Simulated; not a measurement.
# Mg2Mn2Ge2, HSE06: a self-consistent calculation at fixed positions

Program: an electronic-structure code (development build), plane waves with its own PAW datasets. The cell is strained, with displaced atoms. It was generated, and needn't be a real material.

## Input

Lengths are in Å, energies in eV and positions fractional. Keys for the starting density, mixing and convergence are left out.

```yaml
crystal:
  lattice:
    - [3.998973, 0.059288, -0.110905]
    - [0.059288, 4.1365, 0.034433]
    - [-0.183302, 0.056911, 6.893326]
  atoms:
    - { symbol: Mg, position: [0.991834, 0.50446, 0.172295], spin: 0.0 }
    - { symbol: Mg, position: [0.497773, 0.997608, 0.845157], spin: 0.0 }
    - { symbol: Mn, position: [1.4e-05, 0.002547, 0.997015], spin: 4.5 }
    - { symbol: Mn, position: [0.506681, 0.491602, 0.998461], spin: -4.5 }
    - { symbol: Ge, position: [0.011909, 0.506302, 0.737734], spin: 0.0 }
    - { symbol: Ge, position: [0.495301, 0.005629, 0.258748], spin: 0.0 }
kpoints:
  mp_grid: { grid: [5, 4, 3], shift: [0, 0, 0] }
magnetization:
  spin_polarized: true
scf:
  occupations: { method: fermi_dirac, width: 0.0158 }
hamiltonian:
  pseudopotentials: { kind: paw }
  xc: hse06
basis:
  ecutwfc: 420
```

## Result

- Free energy: -20231.2827 eV per cell, -3371.8804 eV per atom (its zero depends on the PAW datasets)
- Energy extrapolated to zero smearing: -20231.2826 eV per cell
- Valence electrons: 78
- k-points at the start of the run: 31
- Spin: collinear
- Total spin moment of the cell: about 0.0 μB

Electrons near each atom are the smooth valence density's integral over a sphere (radii in Å: Mg 1.40, Mn 1.40, Ge 1.40). The spheres may overlap, only waves up to 11 Å⁻¹ are summed, and the values aren't ionic charges. The spin moments are the program's own, from other spheres that don't overlap.

| Atom | Electrons | Spin moment, μB |
|---|---|---|
| Mg 1 | 9.46 | -0.01 |
| Mg 2 | 9.63 | 0.01 |
| Mn 3 | 14.73 | 3.38 |
| Mn 4 | 14.73 | -3.39 |
| Ge 5 | 12.87 | 0.01 |
| Ge 6 | 12.90 | -0.01 |

Long-wave Fourier components of the smooth valence density, as its integral over the cell times exp(-iG·r), in electrons:

| h k l | d, Å | Re | Im |
|---|---|---|---|
| 0 0 1 | 6.885 | 35.4 | -0.14 |
| 0 1 0 | 4.135 | 0.03 | -0.44 |
| 1 0 0 | 3.993 | -0.04 | -0.32 |
| 0 1 1 | 3.573 | 0.27 | -8.79 |
| 1 0 -1 | 3.539 | -1.85 | -7.64 |
| 0 1 -1 | 3.517 | 1.64 | 7.43 |
| 0 0 2 | 3.442 | -4.95 | 0.93 |
| 1 0 1 | 3.375 | -0.03 | 8.68 |
| 1 1 0 | 2.916 | -12.4 | 0.72 |
| 1 -1 0 | 2.830 | -12.4 | -1.61 |
| 1 1 -1 | 2.712 | 14.5 | -1.05 |
| 1 0 -2 | 2.681 | -1.54 | 15.3 |
| 0 1 2 | 2.669 | 1.42 | 13.6 |
| 1 -1 -1 | 2.666 | 14.7 | -1.64 |

This state isn't known to be the ground state.
